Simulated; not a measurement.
# C4O4, HSE06: a self-consistent calculation at fixed positions

Program: an electronic-structure code (development build), plane waves with its own PAW datasets. The cell is strained, with displaced atoms. It was generated, and needn't be a real material.

## Input

Lengths are in Å, energies in eV and positions fractional. Keys for the starting density, mixing and convergence are left out.

```yaml
crystal:
  lattice:
    - [5.82174106, 0.02868258, 0.03862073]
    - [0.02868258, 5.84503073, 0.04806101]
    - [0.03862073, 0.04806101, 5.73459832]
  atoms:
    - { symbol: C, position: [0.95454683, 0.95333589, 0.9545805] }
    - { symbol: C, position: [0.54825451, 0.03531005, 0.45407181] }
    - { symbol: C, position: [0.46280782, 0.54154039, 0.04736744] }
    - { symbol: C, position: [0.0356247, 0.45341085, 0.53253081] }
    - { symbol: O, position: [0.06960892, 0.07717976, 0.07457494] }
    - { symbol: O, position: [0.43859175, 0.92333201, 0.57021278] }
    - { symbol: O, position: [0.57057347, 0.43362208, 0.94000148] }
    - { symbol: O, position: [0.93208792, 0.57108955, 0.42575838] }
kpoints:
  mp_grid: { grid: [2, 2, 2], shift: [0, 0, 0] }
magnetization:
  spin_polarized: false
scf:
  occupations: { method: fermi_dirac }
hamiltonian:
  pseudopotentials: { kind: paw }
  xc: hse06
basis:
  ecutwfc: 420
```

## Result

The hybrid ran on the mesh above. Its free energy and density were then corrected to a 3×3×3 mesh, by adding the change that a PBE run showed between the two meshes.

- Free energy: -3264.7529 eV per cell, -408.0941 eV per atom (its zero depends on the PAW datasets)
- Valence electrons: 40
- k-points at the start of the run: 8
- Spin: not polarised

Electrons near each atom are the smooth valence density's integral over a sphere (radii in Å: C 1.06, O 0.95). The spheres may overlap, only waves up to 11 Å⁻¹ are summed, and the values aren't ionic charges.

| Atom | Electrons |
|---|---|
| C 1 | 4.25 |
| C 2 | 4.77 |
| C 3 | 5.04 |
| C 4 | 4.94 |
| O 5 | 5.85 |
| O 6 | 6.03 |
| O 7 | 6.12 |
| O 8 | 6.09 |

Long-wave Fourier components of the smooth valence density, as its integral over the cell times exp(-iG·r), in electrons:

| h k l | d, Å | Re | Im |
|---|---|---|---|
| 0 1 0 | 5.844 | -0.24 | 0.23 |
| 1 0 0 | 5.821 | -0.06 | 0.61 |
| 0 0 1 | 5.734 | 0.05 | -0.92 |
| 1 1 0 | 4.144 | -0.30 | -5.15 |
| 0 1 1 | 4.127 | -0.67 | -4.62 |
| 1 0 1 | 4.112 | -0.29 | -4.90 |
| 1 -1 0 | 4.104 | 0.08 | -3.86 |
| 0 1 -1 | 4.059 | 0.01 | -5.49 |
| 1 0 -1 | 4.058 | -0.18 | 4.66 |
| 1 1 1 | 3.393 | 22.2 | 0.89 |
| 1 -1 -1 | 3.341 | 22.4 | 0.57 |
| 1 -1 1 | 3.334 | 22.0 | -1.73 |
| 1 1 -1 | 3.326 | 22.0 | -1.11 |
| 0 2 0 | 2.922 | 17.3 | 0.16 |

This state isn't known to be the ground state.
